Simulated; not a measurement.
# Ru2LuSi2, PBE: a self-consistent calculation at fixed positions

Program: an electronic-structure code (development build), plane waves with its own PAW datasets. The cell is a known structure type with other elements put in, then strained and with its atoms displaced. It was generated, and needn't be a real material.

## Input

Lengths are in Å, energies in eV and positions fractional. Keys for the starting density, mixing and convergence are left out.

```yaml
crystal:
  lattice:
    - [0.026338, 4.163842, -0.096818]
    - [4.298084, 0.026338, -0.006192]
    - [2.16939, 2.207348, -5.00103]
  atoms:
    - { symbol: Ru, position: [0.727065, 0.248205, 0.497508] }
    - { symbol: Ru, position: [0.256826, 0.751689, 0.48913] }
    - { symbol: Lu, position: [0.00057, 0.997521, 0.991849] }
    - { symbol: Si, position: [0.362336, 0.387649, 0.253588] }
    - { symbol: Si, position: [0.623197, 0.646904, 0.737449] }
kpoints:
  mp_grid: { grid: [5, 5, 4], shift: [0.5, 0.5, 0.5] }
magnetization:
  spin_polarized: false
scf:
  occupations: { method: fermi_dirac }
  lower_state_search: "off"
hamiltonian:
  pseudopotentials: { kind: paw }
  xc: pbe
basis:
  ecutwfc: 420
```

## Result

- Free energy: -27765.3458 eV per cell, -5553.0692 eV per atom (its zero depends on the PAW datasets)
- Energy extrapolated to zero smearing: -27765.3011 eV per cell
- Valence electrons: 65
- k-points at the start of the run: 50
- Spin: not polarised

Electrons near each atom are the smooth valence density's integral over a sphere (radii in Å: Ru 1.40, Lu 1.40, Si 1.40). The spheres may overlap, only waves up to 11 Å⁻¹ are summed, and the values aren't ionic charges.

| Atom | Electrons |
|---|---|
| Ru 1 | 15.32 |
| Ru 2 | 15.32 |
| Lu 3 | 22.71 |
| Si 4 | 3.78 |
| Si 5 | 3.75 |

Long-wave Fourier components of the smooth valence density, as its integral over the cell times exp(-iG·r), in electrons:

| h k l | d, Å | Re | Im |
|---|---|---|---|
| 0 0 1 | 4.946 | -5.46 | -0.03 |
| 0 1 1 | 3.945 | 17.3 | 1.54 |
| 0 1 0 | 3.938 | 17.2 | 0.60 |
| 1 0 1 | 3.899 | 18.4 | 0.88 |
| 1 0 0 | 3.773 | 14.6 | -0.30 |
| 1 1 1 | 3.008 | 0.03 | -0.82 |
| 1 -1 0 | 2.971 | 0.00 | -0.95 |
| 1 0 2 | 2.644 | 16.1 | 1.58 |
| 0 1 2 | 2.619 | 15.9 | 1.73 |
| 0 1 -1 | 2.613 | 16.1 | -0.68 |
| 1 1 2 | 2.611 | 32.1 | 4.06 |
| 1 -1 1 | 2.582 | 31.9 | 1.98 |
| 1 1 0 | 2.531 | 31.2 | 1.03 |
| 1 0 -1 | 2.528 | 18.1 | -0.81 |

This state isn't known to be the ground state.
